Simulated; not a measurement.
# Mn2Ni3CoIn2, a composed functional: a self-consistent calculation at fixed positions

Program: an electronic-structure code (development build), plane waves with its own PAW datasets. The cell is a crystal's, with a point defect. It was generated, and needn't be a real material.

## Input

Lengths are in Å, energies in eV and positions fractional. Keys for the starting density, mixing and convergence are left out.

```yaml
crystal:
  lattice:
    - [-3.099855, -0.039304, 3.152459]
    - [3.078359, -0.053791, 3.130964]
    - [-0.014486, 6.284185, -0.093095]
  atoms:
    - { symbol: Mn, position: [0.976512, 0.993184, 0.505785] }
    - { symbol: Mn, position: [0.558636, 0.512549, 0.034997] }
    - { symbol: Ni, position: [0.027825, 0.465599, 0.246949] }
    - { symbol: Co, position: [0.539146, 0.035701, 0.758592] }
    - { symbol: Ni, position: [0.014454, 0.552282, 0.780706] }
    - { symbol: Ni, position: [0.498224, 0.968833, 0.273769] }
    - { symbol: In, position: [0.017196, 0.053422, 0.980219] }
    - { symbol: In, position: [0.479729, 0.477505, 0.505683] }
kpoints:
  mp_grid: { grid: [4, 4, 3], shift: [0.5, 0.0, 0.0] }
magnetization:
  spin_polarized: false
scf:
  occupations: { method: gaussian, width: 0.0676 }
  lower_state_search: "off"
hamiltonian:
  pseudopotentials: { kind: paw }
  xc: { exchange: { pbe: 0.48, rpbe: 0.52 }, correlation: pbesol }
basis:
  ecutwfc: 420
```

## Result

- Free energy: -41705.7230 eV per cell, -5213.2154 eV per atom (its zero depends on the PAW datasets)
- Energy extrapolated to zero smearing: -41705.6875 eV per cell
- Valence electrons: 127
- k-points at the start of the run: 24
- Spin: not polarised

Electrons near each atom are the smooth valence density's integral over a sphere (radii in Å: Mn 1.40, Ni 1.38, Co 1.39, In 1.40). The spheres may overlap, only waves up to 11 Å⁻¹ are summed, and the values aren't ionic charges.

| Atom | Electrons |
|---|---|
| Mn 1 | 14.26 |
| Mn 2 | 14.30 |
| Ni 3 | 17.62 |
| Co 4 | 16.57 |
| Ni 5 | 17.58 |
| Ni 6 | 17.54 |
| In 7 | 11.74 |
| In 8 | 11.63 |

Long-wave Fourier components of the smooth valence density, as its integral over the cell times exp(-iG·r), in electrons:

| h k l | d, Å | Re | Im |
|---|---|---|---|
| 0 0 1 | 6.282 | 1.50 | -1.83 |
| 1 0 0 | 4.420 | 1.89 | 3.29 |
| 0 1 0 | 4.389 | -0.91 | -1.63 |
| 1 0 -1 | 3.645 | 3.85 | -2.29 |
| 0 1 -1 | 3.639 | -8.87 | -4.40 |
| 1 0 1 | 3.586 | -3.73 | 7.12 |
| 0 1 1 | 3.558 | -11.6 | 2.41 |
| 0 0 2 | 3.141 | -17.2 | 6.25 |
| 1 1 0 | 3.141 | -17.0 | 4.23 |
| 1 -1 0 | 3.089 | -16.7 | 4.57 |
| 1 1 -1 | 2.843 | 12.1 | -12.1 |
| 1 -1 1 | 2.777 | 7.10 | -3.32 |
| 1 1 1 | 2.776 | -17.4 | -6.51 |
| 1 -1 -1 | 2.767 | -11.5 | -2.62 |

This state isn't known to be the ground state.
